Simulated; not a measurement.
# SnH6K2O6, PBE: a self-consistent calculation at fixed positions

Program: an electronic-structure code (development build), plane waves with its own PAW datasets. The cell is strained, with displaced atoms. It was generated, and needn't be a real material.

## Input

Lengths are in Å, energies in eV and positions fractional. Keys for the starting density, mixing and convergence are left out.

```yaml
crystal:
  lattice:
    - [3.305862, 1.94307, 4.34293]
    - [-3.316549, 1.933497, 4.355346]
    - [-0.013634, -3.840826, 4.333332]
  atoms:
    - { symbol: Sn, position: [0.991643, 0.004322, 0.9959] }
    - { symbol: H, position: [0.239472, 0.362273, 0.787045] }
    - { symbol: H, position: [0.806457, 0.239193, 0.337614] }
    - { symbol: H, position: [0.359496, 0.790834, 0.239302] }
    - { symbol: H, position: [0.736788, 0.650367, 0.201408] }
    - { symbol: H, position: [0.210046, 0.761192, 0.639577] }
    - { symbol: H, position: [0.643779, 0.208365, 0.744125] }
    - { symbol: K, position: [0.267555, 0.280232, 0.294047] }
    - { symbol: K, position: [0.712157, 0.718018, 0.68766] }
    - { symbol: O, position: [0.29041, 0.199086, 0.794774] }
    - { symbol: O, position: [0.78275, 0.30724, 0.185911] }
    - { symbol: O, position: [0.160914, 0.8101, 0.294238] }
    - { symbol: O, position: [0.706341, 0.829255, 0.188241] }
    - { symbol: O, position: [0.210627, 0.707907, 0.827771] }
    - { symbol: O, position: [0.82295, 0.191332, 0.720721] }
kpoints:
  mp_grid: { grid: [4, 4, 4], shift: [0.5, 0.5, 0.5] }
magnetization:
  spin_polarized: false
scf:
  occupations: { method: fermi_dirac }
  lower_state_search: "off"
hamiltonian:
  pseudopotentials: { kind: paw }
  xc: pbe
basis:
  ecutwfc: 420
```

## Result

- Free energy: -12603.6552 eV per cell, -840.2437 eV per atom (its zero depends on the PAW datasets)
- Energy extrapolated to zero smearing: -12603.6552 eV per cell
- Valence electrons: 74
- k-points at the start of the run: 32
- Spin: not polarised

Electrons near each atom are the smooth valence density's integral over a sphere (radii in Å: Sn 1.40, H 0.66, K 1.40, O 0.95). The spheres may overlap, only waves up to 11 Å⁻¹ are summed, and the values aren't ionic charges.

| Atom | Electrons |
|---|---|
| Sn 1 | 12.71 |
| H 2 | 1.33 |
| H 3 | 1.37 |
| H 4 | 0.85 |
| H 5 | 1.05 |
| H 6 | 0.92 |
| H 7 | 1.03 |
| K 8 | 7.84 |
| K 9 | 7.84 |
| O 10 | 5.92 |
| O 11 | 5.93 |
| O 12 | 5.77 |
| O 13 | 5.87 |
| O 14 | 5.80 |
| O 15 | 5.90 |

Long-wave Fourier components of the smooth valence density, as its integral over the cell times exp(-iG·r), in electrons:

| h k l | d, Å | Re | Im |
|---|---|---|---|
| 0 0 1 | 5.272 | 12.0 | 0.08 |
| 0 1 0 | 5.264 | 13.0 | -0.59 |
| 1 0 0 | 5.262 | 13.2 | 0.69 |
| 1 1 1 | 4.344 | 11.3 | 1.55 |
| 1 1 0 | 4.335 | 8.26 | 0.38 |
| 0 1 1 | 4.314 | 8.77 | -0.60 |
| 1 0 1 | 4.294 | 8.86 | -0.18 |
| 1 0 -1 | 3.334 | 8.20 | 0.96 |
| 0 1 -1 | 3.326 | 8.80 | -0.41 |
| 1 -1 0 | 3.311 | 10.3 | 1.24 |
| 1 2 1 | 2.841 | 4.41 | 2.92 |
| 2 1 1 | 2.834 | 5.74 | 1.17 |
| 1 1 2 | 2.831 | 3.06 | 2.98 |
| 1 1 -1 | 2.824 | 8.26 | 0.36 |

This state isn't known to be the ground state.
